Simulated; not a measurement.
# Si3Ga3Mg3, a composed functional: a self-consistent calculation at fixed positions

Program: an electronic-structure code (development build), plane waves with its own PAW datasets. The cell is a known structure type with other elements put in, at an estimated volume. It was generated, and needn't be a real material.

## Input

Lengths are in Å, energies in eV and positions fractional. Keys for the starting density, mixing and convergence are left out.

```yaml
crystal:
  lattice:
    - [3.343084, 5.790389, 0.0]
    - [-3.343084, 5.790389, 0.0]
    - [0.0, 0.0, 4.066118]
  atoms:
    - { symbol: Si, position: [0.57308, 0.42692, 0.5] }
    - { symbol: Si, position: [0.42692, 0.0, 0.5] }
    - { symbol: Si, position: [0.0, 0.57308, 0.5] }
    - { symbol: Ga, position: [0.3333, 0.3334, 0.0] }
    - { symbol: Ga, position: [0.6667, 0.6666, 0.0] }
    - { symbol: Ga, position: [0.0, 0.0, 0.5] }
    - { symbol: Mg, position: [0.2443, 0.7557, 0.0] }
    - { symbol: Mg, position: [0.7557, 0.0, 0.0] }
    - { symbol: Mg, position: [0.0, 0.2443, 0.0] }
kpoints:
  mp_grid: { grid: [3, 3, 5], shift: [0.0, 0.0, 0.0] }
magnetization:
  spin_polarized: false
scf:
  occupations: { method: fermi_dirac }
  lower_state_search: "off"
hamiltonian:
  pseudopotentials: { kind: paw }
  xc:
    exchange: { pbe: { weight: 1.0, kappa: 0.939, mu: 0.1157 } }
    correlation: lda
basis:
  ecutwfc: 420
```

## Result

- Free energy: -18964.2066 eV per cell, -2107.1341 eV per atom (its zero depends on the PAW datasets)
- Energy extrapolated to zero smearing: -18964.1520 eV per cell
- Valence electrons: 81
- k-points at the start of the run: 12
- Spin: not polarised

Electrons near each atom are the smooth valence density's integral over a sphere (radii in Å: Si 1.40, Ga 1.40, Mg 1.40). The spheres may overlap, only waves up to 11 Å⁻¹ are summed, and the values aren't ionic charges.

| Atom | Electrons |
|---|---|
| Si 1 | 2.98 |
| Si 2 | 2.98 |
| Si 3 | 2.98 |
| Ga 4 | 12.18 |
| Ga 5 | 12.18 |
| Ga 6 | 12.35 |
| Mg 7 | 9.21 |
| Mg 8 | 9.21 |
| Mg 9 | 9.21 |

Long-wave Fourier components of the smooth valence density, as its integral over the cell times exp(-iG·r), in electrons:

| h k l | d, Å | Re | Im |
|---|---|---|---|
| 0 1 0 | 5.790 | 7.22 | 0.00 |
| 1 0 0 | 5.790 | 7.24 | 0.00 |
| 1 1 0 | 5.790 | 7.24 | 0.00 |
| 0 0 1 | 4.066 | 28.5 | 0.00 |
| 1 -1 0 | 3.343 | 20.4 | 12.0 |
| 1 2 0 | 3.343 | 20.4 | 12.0 |
| 2 1 0 | 3.343 | 20.4 | -12.0 |
| 0 1 1 | 3.328 | -10.2 | 0.00 |
| 0 1 -1 | 3.328 | -10.2 | 0.00 |
| 1 0 1 | 3.328 | -10.2 | 0.00 |
| 1 0 -1 | 3.328 | -10.2 | 0.00 |
| 1 1 1 | 3.328 | -10.2 | 0.00 |
| 1 1 -1 | 3.328 | -10.2 | 0.00 |
| 0 2 0 | 2.895 | -4.69 | 0.00 |

This state isn't known to be the ground state.
